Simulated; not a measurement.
# PY2Mn2, PBEsol: a self-consistent calculation at fixed positions

Program: an electronic-structure code (development build), plane waves with its own PAW datasets. The cell is a known structure type with other elements put in, at an estimated volume. It was generated, and needn't be a real material.

## Input

Lengths are in Å, energies in eV and positions fractional. Keys for the starting density, mixing and convergence are left out.

```yaml
crystal:
  lattice:
    - [2.09176, 3.623032, 0.0]
    - [-2.09176, 3.623032, 0.0]
    - [0.0, 0.0, 7.102796]
  atoms:
    - { symbol: P, position: [0.0, 0.0, 0.0] }
    - { symbol: "Y", position: [0.3333, 0.3334, 0.26] }
    - { symbol: "Y", position: [0.6667, 0.6666, 0.74] }
    - { symbol: Mn, position: [0.3333, 0.3334, 0.62] }
    - { symbol: Mn, position: [0.6667, 0.6666, 0.38] }
kpoints:
  mp_grid: { grid: [5, 5, 3], shift: [0.0, 0.0, 0.0] }
magnetization:
  spin_polarized: false
scf:
  occupations: { method: fermi_dirac, width: 0.0259 }
  lower_state_search: "off"
hamiltonian:
  pseudopotentials: { kind: paw }
  xc: pbesol
basis:
  ecutwfc: 420
```

## Result

- Free energy: -16062.3955 eV per cell, -3212.4791 eV per atom (its zero depends on the PAW datasets)
- Energy extrapolated to zero smearing: -16062.3825 eV per cell
- Valence electrons: 57
- k-points at the start of the run: 24
- Spin: not polarised

Electrons near each atom are the smooth valence density's integral over a sphere (radii in Å: P 1.39, Y 1.40, Mn 1.40). The spheres may overlap, only waves up to 11 Å⁻¹ are summed, and the values aren't ionic charges.

| Atom | Electrons |
|---|---|
| P 1 | 4.23 |
| Y 2 | 9.21 |
| Y 3 | 9.21 |
| Mn 4 | 14.56 |
| Mn 5 | 14.56 |

Long-wave Fourier components of the smooth valence density, as its integral over the cell times exp(-iG·r), in electrons:

| h k l | d, Å | Re | Im |
|---|---|---|---|
| 0 0 1 | 7.103 | -17.4 | 0.00 |
| 0 1 0 | 3.623 | -15.5 | 0.00 |
| 1 0 0 | 3.623 | -15.4 | 0.00 |
| 1 1 0 | 3.623 | -15.4 | 0.00 |
| 0 0 2 | 3.551 | -8.31 | 0.00 |
| 0 1 1 | 3.227 | 13.3 | 0.00 |
| 0 1 -1 | 3.227 | 7.35 | 0.00 |
| 1 0 1 | 3.227 | 13.3 | 0.00 |
| 1 0 -1 | 3.227 | 7.33 | 0.00 |
| 1 1 1 | 3.227 | 7.33 | 0.00 |
| 1 1 -1 | 3.227 | 13.3 | 0.00 |
| 0 1 2 | 2.536 | -10.4 | 0.00 |
| 0 1 -2 | 2.536 | 19.7 | 0.00 |
| 1 0 2 | 2.536 | -10.4 | 0.00 |

This state isn't known to be the ground state.
